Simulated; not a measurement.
# Te2Ga4Se4Bi, r2SCAN: a self-consistent calculation at fixed positions

Program: an electronic-structure code (development build), plane waves with its own PAW datasets. The cell is a crystal's, with a point defect. It was generated, and needn't be a real material.

## Input

Lengths are in Å, energies in eV and positions fractional. Keys for the starting density, mixing and convergence are left out.

```yaml
crystal:
  lattice:
    - [-0.071018, 7.61782, 0.063028]
    - [7.571821, -0.071018, 0.052853]
    - [3.711386, 3.726875, -5.616269]
  atoms:
    - { symbol: Te, position: [0.974603, 0.010574, 0.996748] }
    - { symbol: Te, position: [0.798019, 0.301825, 0.464184] }
    - { symbol: Ga, position: [0.639196, 0.452861, 0.120582] }
    - { symbol: Ga, position: [0.172583, 0.439298, 0.661008] }
    - { symbol: Ga, position: [0.217094, 0.436489, 0.133168] }
    - { symbol: Ga, position: [0.167947, 0.856682, 0.63737] }
    - { symbol: Se, position: [0.957291, 0.681324, 0.667981] }
    - { symbol: Se, position: [0.433238, 0.639634, 0.15745] }
    - { symbol: Se, position: [0.41214, 0.683675, 0.620161] }
    - { symbol: Se, position: [0.442173, 0.198212, 0.1537] }
    - { symbol: Bi, position: [0.744738, 0.302967, 0.809657] }
kpoints:
  mp_grid: { grid: [3, 3, 3], shift: [0.5, 0.0, 0.5] }
magnetization:
  spin_polarized: false
scf:
  occupations: { method: fermi_dirac, width: 0.041 }
  lower_state_search: "off"
hamiltonian:
  pseudopotentials: { kind: paw }
  xc: r2scan
basis:
  ecutwfc: 500
```

## Result

- Free energy: -63468.7232 eV per cell, -5769.8839 eV per atom (its zero depends on the PAW datasets)
- Energy extrapolated to zero smearing: -63468.7077 eV per cell
- Valence electrons: 163
- k-points at the start of the run: 14
- Spin: not polarised

Electrons near each atom are the smooth valence density's integral over a sphere (radii in Å: Te 1.40, Ga 1.40, Se 1.40, Bi 1.40). The spheres may overlap, only waves up to 11 Å⁻¹ are summed, and the values aren't ionic charges.

| Atom | Electrons |
|---|---|
| Te 1 | 14.01 |
| Te 2 | 14.23 |
| Ga 3 | 12.43 |
| Ga 4 | 12.00 |
| Ga 5 | 11.97 |
| Ga 6 | 12.76 |
| Se 7 | 15.67 |
| Se 8 | 15.25 |
| Se 9 | 15.11 |
| Se 10 | 15.50 |
| Bi 11 | 13.25 |

Long-wave Fourier components of the smooth valence density, as its integral over the cell times exp(-iG·r), in electrons:

| h k l | d, Å | Re | Im |
|---|---|---|---|
| 1 0 0 | 6.373 | -1.48 | -9.63 |
| 0 1 0 | 6.339 | -36.7 | -5.28 |
| 1 0 1 | 6.275 | -15.6 | 39.4 |
| 0 1 1 | 6.257 | -16.1 | -15.2 |
| 0 0 1 | 5.673 | 5.77 | 9.09 |
| 1 -1 0 | 5.420 | -10.1 | -0.47 |
| 1 1 1 | 5.319 | 3.73 | 14.4 |
| 1 1 0 | 3.923 | 40.8 | 5.76 |
| 1 -1 -1 | 3.923 | 25.8 | 18.8 |
| 1 -1 1 | 3.916 | 35.3 | -21.3 |
| 1 1 2 | 3.839 | 35.5 | -14.3 |
| 2 0 1 | 3.808 | 22.6 | -13.1 |
| 0 2 1 | 3.785 | 18.6 | -20.8 |
| 1 0 -1 | 3.410 | -11.7 | -28.5 |

This state isn't known to be the ground state.
